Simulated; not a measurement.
# CoZn, HSE06: a self-consistent calculation at fixed positions

Program: an electronic-structure code (development build), plane waves with its own PAW datasets. The cell is a known structure type with other elements put in, at an estimated volume. It was generated, and needn't be a real material.

## Input

Lengths are in Å, energies in eV and positions fractional. Keys for the starting density, mixing and convergence are left out.

```yaml
crystal:
  lattice:
    - [2.993627, 0.0, 0.0]
    - [0.0, 2.993627, 0.0]
    - [0.0, 0.0, 2.993627]
  atoms:
    - { symbol: Co, position: [0.0, 0.0, 0.0] }
    - { symbol: Zn, position: [0.5, 0.5, 0.5] }
kpoints:
  mp_grid: { grid: [4, 4, 4], shift: [0, 0, 0] }
magnetization:
  spin_polarized: false
scf:
  occupations: { method: fermi_dirac }
hamiltonian:
  pseudopotentials: { kind: paw }
  xc: hse06
basis:
  ecutwfc: 420
```

## Result

The hybrid ran on the mesh above. Its free energy and density were then corrected to a 6×6×6 mesh, by adding the change that a PBE run showed between the two meshes.

- Free energy: -8442.0029 eV per cell, -4221.0014 eV per atom (its zero depends on the PAW datasets)
- Valence electrons: 29
- k-points at the start of the run: 10
- Spin: not polarised

Electrons near each atom are the smooth valence density's integral over a sphere (radii in Å: Co 1.39, Zn 1.40). The spheres may overlap, only waves up to 11 Å⁻¹ are summed, and the values aren't ionic charges.

| Atom | Electrons |
|---|---|
| Co 1 | 16.65 |
| Zn 2 | 11.52 |

Long-wave Fourier components of the smooth valence density, as the integral over the cell of the density times exp(-iG·r), in electrons:

| h k l | d, Å | Re | Im |
|---|---|---|---|
| 0 0 1 | 2.994 | 4.19 | 0.00 |
| 0 1 0 | 2.994 | 4.19 | 0.00 |
| 1 0 0 | 2.994 | 4.19 | 0.00 |
| 0 1 1 | 2.117 | 16.7 | 0.00 |
| 0 1 -1 | 2.117 | 16.7 | 0.00 |
| 1 0 1 | 2.117 | 16.7 | 0.00 |
| 1 0 -1 | 2.117 | 16.7 | 0.00 |
| 1 1 0 | 2.117 | 16.7 | 0.00 |
| 1 -1 0 | 2.117 | 16.7 | 0.00 |
| 1 1 1 | 1.728 | 2.74 | 0.00 |
| 1 1 -1 | 1.728 | 2.74 | 0.00 |
| 1 -1 1 | 1.728 | 2.74 | 0.00 |
| 1 -1 -1 | 1.728 | 2.74 | 0.00 |
| 0 0 2 | 1.497 | 12.0 | 0.00 |

A later search on this cell and these settings reached a state 32 meV per atom lower, so the state above isn't the ground state. Spin polarisation was switched off, and a magnetic state may lie much lower.
